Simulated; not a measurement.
# Hg3Sr3O6, r2SCAN: a self-consistent calculation at fixed positions

Program: an electronic-structure code (development build), plane waves with its own PAW datasets. The cell is a known structure type with other elements put in, at an estimated volume, with no exact symmetry. It was generated, and needn't be a real material.

## Input

Lengths are in Å, energies in eV and positions fractional. Keys for the starting density, mixing and convergence are left out.

```yaml
crystal:
  lattice:
    - [3.84886501, 0.0031493, -0.02344861]
    - [-1.92170485, 3.37936373, 0.01085441]
    - [-0.11616986, -0.00497745, 19.27117196]
  atoms:
    - { symbol: Hg, position: [0.396769, 0.993823, 0.681311] }
    - { symbol: Hg, position: [0.007738, 0.448794, 0.319313] }
    - { symbol: Hg, position: [0.522353, 0.611827, 0.002744] }
    - { symbol: Sr, position: [0.362434, 0.007911, 0.161491] }
    - { symbol: Sr, position: [0.070411, 0.388804, 0.843058] }
    - { symbol: Sr, position: [0.65446, 0.667357, 0.506652] }
    - { symbol: O, position: [0.679435, 0.621626, 0.095295] }
    - { symbol: O, position: [0.39718, 0.036889, 0.773752] }
    - { symbol: O, position: [0.032744, 0.399823, 0.437007] }
    - { symbol: O, position: [0.634588, 0.687295, 0.894936] }
    - { symbol: O, position: [0.978925, 0.411572, 0.231508] }
    - { symbol: O, position: [0.385131, 0.966016, 0.579821] }
kpoints:
  mp_grid: { grid: [5, 5, 1], shift: [0.0, 0.0, 0.5] }
magnetization:
  spin_polarized: false
scf:
  occupations: { method: fermi_dirac }
  lower_state_search: "off"
hamiltonian:
  pseudopotentials: { kind: paw }
  xc: r2scan
basis:
  ecutwfc: 500
```

## Result

- Free energy: -55562.6183 eV per cell, -4630.2182 eV per atom (its zero depends on the PAW datasets)
- Energy extrapolated to zero smearing: -55562.6074 eV per cell
- Valence electrons: 126
- k-points at the start of the run: 13
- Spin: not polarised

Electrons near each atom are the smooth valence density's integral over a sphere (radii in Å: Hg 1.40, Sr 1.40, O 0.95). The spheres may overlap, only waves up to 11 Å⁻¹ are summed, and the values aren't ionic charges.

| Atom | Electrons |
|---|---|
| Hg 1 | 19.18 |
| Hg 2 | 19.21 |
| Hg 3 | 18.86 |
| Sr 4 | 8.07 |
| Sr 5 | 8.19 |
| Sr 6 | 8.05 |
| O 7 | 5.73 |
| O 8 | 5.80 |
| O 9 | 5.53 |
| O 10 | 5.64 |
| O 11 | 5.93 |
| O 12 | 5.67 |

Long-wave Fourier components of the smooth valence density, as the integral over the cell of the density times exp(-iG·r), in electrons:

| h k l | d, Å | Re | Im |
|---|---|---|---|
| 0 0 1 | 19.270 | 4.33 | 0.86 |
| 0 0 2 | 9.635 | -4.50 | -1.20 |
| 0 0 3 | 6.423 | 17.2 | 0.80 |
| 0 0 4 | 4.817 | 6.77 | -2.91 |
| 0 0 5 | 3.854 | -9.57 | -3.85 |
| 0 1 0 | 3.381 | -15.1 | 8.31 |
| 1 0 0 | 3.347 | -15.5 | -7.30 |
| 1 -1 0 | 3.342 | -18.3 | 4.74 |
| 0 1 -1 | 3.330 | -6.45 | -18.2 |
| 0 1 1 | 3.330 | -17.7 | 40.7 |
| 1 0 -1 | 3.304 | -26.1 | 35.5 |
| 1 -1 -1 | 3.299 | 15.9 | 3.58 |
| 1 0 1 | 3.292 | -6.09 | -20.1 |
| 1 -1 1 | 3.288 | 36.2 | 9.60 |

This state isn't known to be the ground state.
